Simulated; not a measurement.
# TiBaGeH, PBE0: a self-consistent calculation at fixed positions

Program: an electronic-structure code (development build), plane waves with its own PAW datasets. The cell is a known structure type with other elements put in, at an estimated volume. It was generated, and needn't be a real material.

## Input

Lengths are in Å, energies in eV and positions fractional. Keys for the starting density, mixing and convergence are left out.

```yaml
crystal:
  lattice:
    - [2.142041, 3.710121, 0.0]
    - [-2.142041, 3.710121, 0.0]
    - [0.0, 0.0, 5.158268]
  atoms:
    - { symbol: Ti, position: [0.6667, 0.6666, 0.5506] }
    - { symbol: Ba, position: [0.0, 0.0, 0.0] }
    - { symbol: Ge, position: [0.3333, 0.3334, 0.4463] }
    - { symbol: H, position: [0.6667, 0.6666, 0.883] }
kpoints:
  mp_grid: { grid: [3, 3, 2], shift: [0, 0, 0] }
magnetization:
  spin_polarized: false
scf:
  occupations: { method: fermi_dirac }
hamiltonian:
  pseudopotentials: { kind: paw }
  xc: pbe0
basis:
  ecutwfc: 420
```

## Result

The hybrid ran on the mesh above. Its free energy and density were then corrected to a 5×5×4 mesh, by adding the change that a PBE run showed between the two meshes.

- Free energy: -12765.2413 eV per cell, -3191.3103 eV per atom (its zero depends on the PAW datasets)
- Valence electrons: 37
- k-points at the start of the run: 8
- Spin: not polarised

Electrons near each atom are the smooth valence density's integral over a sphere (radii in Å: Ti 1.40, Ba 1.40, Ge 1.40, H 0.66). The spheres may overlap, only waves up to 11 Å⁻¹ are summed, and the values aren't ionic charges.

| Atom | Electrons |
|---|---|
| Ti 1 | 10.95 |
| Ba 2 | 7.41 |
| Ge 3 | 13.21 |
| H 4 | 0.73 |

Long-wave Fourier components of the smooth valence density, as its integral over the cell times exp(-iG·r), in electrons:

| h k l | d, Å | Re | Im |
|---|---|---|---|
| 0 0 1 | 5.158 | -13.6 | -0.39 |
| 0 1 0 | 3.710 | -5.27 | -1.46 |
| 1 0 0 | 3.710 | -5.26 | -1.46 |
| 1 1 0 | 3.710 | -5.26 | 1.46 |
| 0 1 1 | 3.012 | 6.00 | 2.77 |
| 0 1 -1 | 3.012 | 16.4 | 2.31 |
| 1 0 1 | 3.012 | 5.99 | 2.77 |
| 1 0 -1 | 3.012 | 16.4 | 2.32 |
| 1 1 1 | 3.012 | 16.4 | -2.32 |
| 1 1 -1 | 3.012 | 5.99 | -2.77 |
| 0 0 2 | 2.579 | 14.5 | 2.46 |
| 1 2 0 | 2.142 | 14.7 | 0.00 |
| 1 -1 0 | 2.142 | 14.7 | 0.00 |
| 2 1 0 | 2.142 | 14.7 | 0.00 |

This state isn't known to be the ground state.
